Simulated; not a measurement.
# Cu2C2O8, r2SCAN: a self-consistent calculation at fixed positions

Program: an electronic-structure code (development build), plane waves with its own PAW datasets. The cell is a known structure type with other elements put in, at an estimated volume. It was generated, and needn't be a real material.

## Input

Lengths are in Å, energies in eV and positions fractional. Keys for the starting density, mixing and convergence are left out.

```yaml
crystal:
  lattice:
    - [-4.32041857, 4.32041857, 5.85722426]
    - [2.16020929, -2.16020929, 2.92861213]
    - [2.16020929, 2.16020929, -2.92861213]
  atoms:
    - { symbol: Cu, position: [0.25, 0.5, 0.0] }
    - { symbol: Cu, position: [0.75, 0.5, 0.0] }
    - { symbol: C, position: [0.0, 0.0, 0.0] }
    - { symbol: C, position: [0.5, 0.0, 0.0] }
    - { symbol: O, position: [0.1456, 0.2912, 0.3306] }
    - { symbol: O, position: [0.6456, 0.2912, 0.3306] }
    - { symbol: O, position: [0.3544, 0.0394, 0.0] }
    - { symbol: O, position: [0.8544, 0.0394, 0.0] }
    - { symbol: O, position: [0.4803, 0.9606, 0.6694] }
    - { symbol: O, position: [0.9803, 0.9606, 0.6694] }
    - { symbol: O, position: [0.0197, 0.7088, 0.0] }
    - { symbol: O, position: [0.5197, 0.7088, 0.0] }
kpoints:
  mp_grid: { grid: [3, 5, 6], shift: [0.5, 0.5, 0.0] }
magnetization:
  spin_polarized: true
scf:
  occupations: { method: cold, width: 0.0745 }
hamiltonian:
  pseudopotentials: { kind: paw }
  xc: r2scan
basis:
  ecutwfc: 500
```

## Result

- Free energy: -18295.1241 eV per cell, -1524.5937 eV per atom (its zero depends on the PAW datasets)
- Energy extrapolated to zero smearing: -18295.1264 eV per cell
- Valence electrons: 94
- k-points at the start of the run: 46
- Spin: collinear
- Total spin moment of the cell: about 6.0 μB

Electrons near each atom are the smooth valence density's integral over a sphere (radii in Å: Cu 1.40, C 1.06, O 0.95). The spheres may overlap, only waves up to 11 Å⁻¹ are summed, and the values aren't ionic charges. The spin moments are the program's own, from other spheres that don't overlap.

| Atom | Electrons | Spin moment, μB |
|---|---|---|
| Cu 1 | 18.11 | 0.68 |
| Cu 2 | 18.11 | 0.68 |
| C 3 | 7.64 | -0.02 |
| C 4 | 7.64 | -0.02 |
| O 5 | 5.95 | 0.38 |
| O 6 | 5.95 | 0.38 |
| O 7 | 5.95 | 0.38 |
| O 8 | 5.95 | 0.38 |
| O 9 | 5.95 | 0.38 |
| O 10 | 5.95 | 0.38 |
| O 11 | 5.95 | 0.38 |
| O 12 | 5.95 | 0.38 |

Long-wave Fourier components of the smooth valence density, as its integral over the cell times exp(-iG·r), in electrons:

| h k l | d, Å | Re | Im |
|---|---|---|---|
| 2 0 -1 | 3.477 | -12.3 | 0.00 |
| 0 1 0 | 3.477 | -12.3 | 0.00 |
| 0 1 -1 | 3.477 | -12.3 | 0.00 |
| 2 0 0 | 3.477 | -12.3 | 0.00 |
| 0 0 1 | 3.055 | 42.2 | 0.00 |
| 2 -1 0 | 3.055 | 42.2 | 0.00 |
| 2 1 -1 | 2.929 | 31.9 | 0.00 |
| 2 -1 -1 | 2.160 | 13.9 | 0.00 |
| 2 -1 1 | 2.160 | 13.9 | 0.00 |
| 2 1 -2 | 2.114 | 26.3 | 19.4 |
| 0 2 -1 | 2.114 | 26.3 | -19.4 |
| 4 0 -1 | 2.114 | 26.3 | -19.4 |
| 2 1 0 | 2.114 | 26.3 | 19.4 |
| 2 0 -2 | 1.835 | -23.0 | 11.5 |

This state isn't known to be the ground state.
